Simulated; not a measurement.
# Se4Cl4Hg6, PBE: a self-consistent calculation at fixed positions

Program: an electronic-structure code (development build), plane waves with its own PAW datasets. The cell is a slab in vacuum. It was generated, and needn't be a real material.

## Input

Lengths are in Å, energies in eV and positions fractional. Keys for the starting density, mixing and convergence are left out.

```yaml
crystal:
  lattice:
    - [7.91749, 0.0, 0.0]
    - [-2.499533, -7.258739, 0.0]
    - [0.0, 0.0, 16.5242]
  atoms:
    - { symbol: Se, position: [0.246293, 0.200156, 0.279084] }
    - { symbol: Se, position: [0.962222, 0.462788, 0.037127] }
    - { symbol: Se, position: [0.403356, 0.91751, 0.069524] }
    - { symbol: Se, position: [0.635068, 0.688303, 0.263313] }
    - { symbol: Cl, position: [0.947105, 0.953011, 0.071386] }
    - { symbol: Cl, position: [0.676284, 0.16583, 0.248672] }
    - { symbol: Cl, position: [0.450605, 0.377713, 0.079731] }
    - { symbol: Cl, position: [0.114581, 0.632418, 0.249472] }
    - { symbol: Hg, position: [0.305236, 0.021783, 0.167798] }
    - { symbol: Hg, position: [0.77877, 0.580149, 0.134293] }
    - { symbol: Hg, position: [0.939834, 0.929542, 0.277921] }
    - { symbol: Hg, position: [0.691875, 0.173022, 0.037129] }
    - { symbol: Hg, position: [0.096944, 0.359639, 0.172185] }
    - { symbol: Hg, position: [0.771993, 0.504883, 0.35457] }
kpoints:
  mp_grid: { grid: [3, 3, 1], shift: [0.0, 0.5, 0.0] }
magnetization:
  spin_polarized: false
scf:
  occupations: { method: fermi_dirac }
  lower_state_search: "off"
hamiltonian:
  pseudopotentials: { kind: paw }
  xc: pbe
basis:
  ecutwfc: 420
```

## Result

- Free energy: -109076.0525 eV per cell, -7791.1466 eV per atom (its zero depends on the PAW datasets)
- Energy extrapolated to zero smearing: -109075.9619 eV per cell
- Valence electrons: 212
- k-points at the start of the run: 5
- Spin: not polarised

Electrons near each atom are the smooth valence density's integral over a sphere (radii in Å: Se 1.40, Cl 1.28, Hg 1.40). The spheres may overlap, only waves up to 11 Å⁻¹ are summed, and the values aren't ionic charges.

| Atom | Electrons |
|---|---|
| Se 1 | 15.01 |
| Se 2 | 14.95 |
| Se 3 | 15.50 |
| Se 4 | 14.91 |
| Cl 5 | 6.13 |
| Cl 6 | 6.12 |
| Cl 7 | 6.17 |
| Cl 8 | 6.23 |
| Hg 9 | 19.02 |
| Hg 10 | 18.52 |
| Hg 11 | 18.52 |
| Hg 12 | 18.55 |
| Hg 13 | 18.53 |
| Hg 14 | 18.45 |

Long-wave Fourier components of the smooth valence density, as its integral over the cell times exp(-iG·r), in electrons:

| h k l | d, Å | Re | Im |
|---|---|---|---|
| 0 0 1 | 16.524 | 73.5 | -150 |
| 0 0 2 | 8.262 | -38.8 | -54.9 |
| 1 0 0 | 7.486 | 19.6 | 25.1 |
| 0 1 0 | 7.259 | -4.76 | -15.3 |
| 1 0 1 | 6.819 | 8.46 | -16.9 |
| 1 0 -1 | 6.819 | -10.0 | 18.0 |
| 0 1 1 | 6.646 | 4.36 | -14.3 |
| 0 1 -1 | 6.646 | 11.5 | -18.7 |
| 1 -1 0 | 6.345 | -3.18 | -36.5 |
| 1 -1 1 | 5.923 | -65.2 | -23.6 |
| 1 -1 -1 | 5.923 | -10.3 | 20.6 |
| 1 0 2 | 5.548 | -31.7 | 17.5 |
| 1 0 -2 | 5.548 | 3.92 | 12.6 |
| 0 0 3 | 5.508 | 16.1 | -7.45 |

This state isn't known to be the ground state.
